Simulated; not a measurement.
# BaAs2Zn2, r2SCAN: a self-consistent calculation at fixed positions

Program: an electronic-structure code (development build), plane waves with its own PAW datasets. The cell is a known structure type with other elements put in, then strained and with its atoms displaced. It was generated, and needn't be a real material.

## Input

Lengths are in Å, energies in eV and positions fractional. Keys for the starting density, mixing and convergence are left out.

```yaml
crystal:
  lattice:
    - [-0.031594, 4.020146, -0.014037]
    - [4.125534, -0.031594, -0.030707]
    - [2.097504, 2.017376, -6.626377]
  atoms:
    - { symbol: Ba, position: [0.017971, 0.031288, 0.977446] }
    - { symbol: As, position: [0.391404, 0.367151, 0.24463] }
    - { symbol: As, position: [0.62892, 0.64496, 0.712251] }
    - { symbol: Zn, position: [0.758686, 0.221201, 0.53482] }
    - { symbol: Zn, position: [0.271961, 0.737818, 0.504864] }
kpoints:
  mp_grid: { grid: [5, 5, 3], shift: [0.5, 0.5, 0.5] }
magnetization:
  spin_polarized: false
scf:
  occupations: { method: fermi_dirac, width: 0.0167 }
  lower_state_search: "off"
hamiltonian:
  pseudopotentials: { kind: paw }
  xc: r2scan
basis:
  ecutwfc: 500
```

## Result

- Free energy: -22348.2996 eV per cell, -4469.6599 eV per atom (its zero depends on the PAW datasets)
- Energy extrapolated to zero smearing: -22348.2996 eV per cell
- Valence electrons: 64
- k-points at the start of the run: 38
- Spin: not polarised

Electrons near each atom are the smooth valence density's integral over a sphere (radii in Å: Ba 1.40, As 1.40, Zn 1.40). The spheres may overlap, only waves up to 11 Å⁻¹ are summed, and the values aren't ionic charges.

| Atom | Electrons |
|---|---|
| Ba 1 | 7.37 |
| As 2 | 14.12 |
| As 3 | 14.44 |
| Zn 4 | 11.35 |
| Zn 5 | 11.35 |

Long-wave Fourier components of the smooth valence density, as the integral over the cell of the density times exp(-iG·r), in electrons:

| h k l | d, Å | Re | Im |
|---|---|---|---|
| 0 0 1 | 6.603 | -16.8 | 3.32 |
| 0 1 1 | 3.954 | -10.6 | -1.88 |
| 0 1 0 | 3.920 | -9.24 | -0.30 |
| 1 0 1 | 3.853 | -10.0 | -0.65 |
| 1 0 0 | 3.838 | -13.0 | 0.60 |
| 0 0 2 | 3.302 | 0.30 | -8.81 |
| 0 1 2 | 3.033 | 16.7 | 4.26 |
| 0 1 -1 | 2.987 | 17.2 | -4.61 |
| 1 0 2 | 2.979 | 22.5 | 3.25 |
| 1 0 -1 | 2.958 | 20.2 | -3.71 |
| 1 -1 0 | 2.901 | 6.67 | 3.49 |
| 1 1 1 | 2.857 | 6.21 | 1.68 |
| 1 -1 -1 | 2.662 | 18.8 | -1.87 |
| 1 -1 1 | 2.651 | 13.1 | -5.17 |

This state isn't known to be the ground state.
